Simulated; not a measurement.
# YSi2Pt2, PBE: a self-consistent calculation at fixed positions

Program: an electronic-structure code (development build), plane waves with its own PAW datasets. The cell matches entry 1538208 of the Crystallography Open Database, at 0.977 times its volume per atom.

## Input

Lengths are in Å, energies in eV and positions fractional. Keys for the starting density, mixing and convergence are left out.

```yaml
crystal:
  lattice:
    - [0.0, 4.127877, 0.0]
    - [4.127877, 0.0, 0.0]
    - [2.063939, 2.063939, -4.868149]
  atoms:
    - { symbol: "Y", position: [0.0, 0.0, 0.0] }
    - { symbol: Si, position: [0.375, 0.375, 0.25] }
    - { symbol: Si, position: [0.625, 0.625, 0.75] }
    - { symbol: Pt, position: [0.75, 0.25, 0.5] }
    - { symbol: Pt, position: [0.25, 0.75, 0.5] }
kpoints:
  mp_grid: { grid: [5, 5, 4], shift: [0.5, 0.5, 0.0] }
magnetization:
  spin_polarized: false
scf:
  occupations: { method: gaussian, width: 0.0163 }
  lower_state_search: "off"
hamiltonian:
  pseudopotentials: { kind: paw }
  xc: pbe
basis:
  ecutwfc: 420
```

## Result

- Free energy: -30171.2336 eV per cell, -6034.2467 eV per atom (its zero depends on the PAW datasets)
- Energy extrapolated to zero smearing: -30171.2331 eV per cell
- Valence electrons: 55
- k-points at the start of the run: 33
- Spin: not polarised

Electrons near each atom are the smooth valence density's integral over a sphere (radii in Å: Y 1.40, Si 1.40, Pt 1.40). The spheres may overlap, only waves up to 11 Å⁻¹ are summed, and the values aren't ionic charges.

| Atom | Electrons |
|---|---|
| Y 1 | 8.87 |
| Si 2 | 4.00 |
| Si 3 | 4.00 |
| Pt 4 | 17.38 |
| Pt 5 | 17.38 |

Long-wave Fourier components of the smooth valence density, as its integral over the cell times exp(-iG·r), in electrons:

| h k l | d, Å | Re | Im |
|---|---|---|---|
| 0 0 1 | 4.868 | -21.4 | 0.00 |
| 0 1 1 | 3.800 | 4.05 | 0.00 |
| 1 0 1 | 3.800 | 4.05 | 0.00 |
| 0 1 0 | 3.800 | 4.05 | 0.00 |
| 1 0 0 | 3.800 | 4.05 | 0.00 |
| 1 -1 0 | 2.919 | -14.2 | 0.00 |
| 1 1 1 | 2.919 | -14.2 | 0.00 |
| 0 1 2 | 2.551 | 5.06 | 0.00 |
| 0 1 -1 | 2.551 | 5.05 | 0.00 |
| 1 0 2 | 2.551 | 5.06 | 0.00 |
| 1 0 -1 | 2.551 | 5.05 | 0.00 |
| 1 1 2 | 2.503 | 21.9 | 0.00 |
| 1 1 0 | 2.503 | 22.0 | 0.00 |
| 1 -1 1 | 2.503 | 21.9 | 0.00 |

This state isn't known to be the ground state.
